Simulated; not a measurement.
# Tl5Ca8, r2SCAN: a self-consistent calculation at fixed positions

Program: an electronic-structure code (development build), plane waves with its own PAW datasets. The system is an isolated atom, molecule or cluster in a periodic box.

## Input

Lengths are in Å, energies in eV and positions fractional. Keys for the starting density, mixing and convergence are left out.

```yaml
crystal:
  lattice:
    - [17.423106, 0.0, 0.0]
    - [0.0, 17.423106, 0.0]
    - [0.0, 0.0, 17.423106]
  atoms:
    - { symbol: Tl, position: [0.5, 0.5, 0.5] }
    - { symbol: Ca, position: [0.392973672, 0.392973672, 0.392973672] }
    - { symbol: Ca, position: [0.392973672, 0.607026328, 0.607026328] }
    - { symbol: Ca, position: [0.607026328, 0.607026328, 0.607026328] }
    - { symbol: Tl, position: [0.5, 0.5, 0.285947344] }
    - { symbol: Ca, position: [0.392973672, 0.392973672, 0.607026328] }
    - { symbol: Ca, position: [0.607026328, 0.392973672, 0.392973672] }
    - { symbol: Tl, position: [0.285947344, 0.5, 0.5] }
    - { symbol: Ca, position: [0.607026328, 0.392973672, 0.607026328] }
    - { symbol: Ca, position: [0.607026328, 0.607026328, 0.392973672] }
    - { symbol: Tl, position: [0.5, 0.714052656, 0.5] }
    - { symbol: Ca, position: [0.392973672, 0.607026328, 0.392973672] }
    - { symbol: Tl, position: [0.714052656, 0.5, 0.5] }
kpoints:
  mp_grid: { grid: [1, 1, 1], shift: [0.0, 0.0, 0.0] }
magnetization:
  spin_polarized: true
scf:
  occupations: { method: gaussian, width: 0.0114 }
hamiltonian:
  pseudopotentials: { kind: paw }
  xc: r2scan
basis:
  ecutwfc: 500
```

## Result

- Free energy: -71859.7583 eV per cell, -5527.6737 eV per atom (its zero depends on the PAW datasets)
- Energy extrapolated to zero smearing: -71859.7583 eV per cell
- Valence electrons: 145
- k-points at the start of the run: 1
- Spin: collinear
- Total spin moment of the cell: about 1.0 μB

Electrons near each atom are the smooth valence density's integral over a sphere (radii in Å: Tl 1.40, Ca 1.40). The spheres may overlap, only waves up to 11 Å⁻¹ are summed, and the values aren't ionic charges. The spin moments are the program's own, from other spheres that don't overlap.

| Atom | Electrons | Spin moment, μB |
|---|---|---|
| Tl 1 | 11.46 | 0.00 |
| Ca 2 | 8.34 | 0.01 |
| Ca 3 | 8.34 | 0.01 |
| Ca 4 | 8.34 | 0.01 |
| Tl 5 | 11.30 | 0.06 |
| Ca 6 | 8.31 | 0.02 |
| Ca 7 | 8.34 | 0.01 |
| Tl 8 | 11.30 | 0.12 |
| Ca 9 | 8.31 | 0.02 |
| Ca 10 | 8.36 | 0.00 |
| Tl 11 | 11.30 | 0.06 |
| Ca 12 | 8.36 | 0.00 |
| Tl 13 | 11.30 | 0.12 |

Long-wave Fourier components of the smooth valence density, as its integral over the cell times exp(-iG·r), in electrons:

| h k l | d, Å | Re | Im |
|---|---|---|---|
| 0 0 1 | 17.423 | -115 | -12.5 |
| 0 1 0 | 17.423 | -115 | 12.5 |
| 1 0 0 | 17.423 | -105 | 0.00 |
| 0 1 1 | 12.320 | 89.6 | 0.00 |
| 0 1 -1 | 12.320 | 89.6 | -24.5 |
| 1 0 1 | 12.320 | 79.8 | 12.3 |
| 1 0 -1 | 12.320 | 79.8 | -12.3 |
| 1 1 0 | 12.320 | 79.8 | -12.3 |
| 1 -1 0 | 12.320 | 79.8 | 12.3 |
| 1 1 1 | 10.059 | -58.6 | 0.00 |
| 1 1 -1 | 10.059 | -58.7 | 24.1 |
| 1 -1 1 | 10.059 | -58.7 | -24.1 |
| 1 -1 -1 | 10.059 | -58.6 | 0.00 |
| 0 0 2 | 8.712 | 54.1 | 5.10 |

This state isn't known to be the ground state.
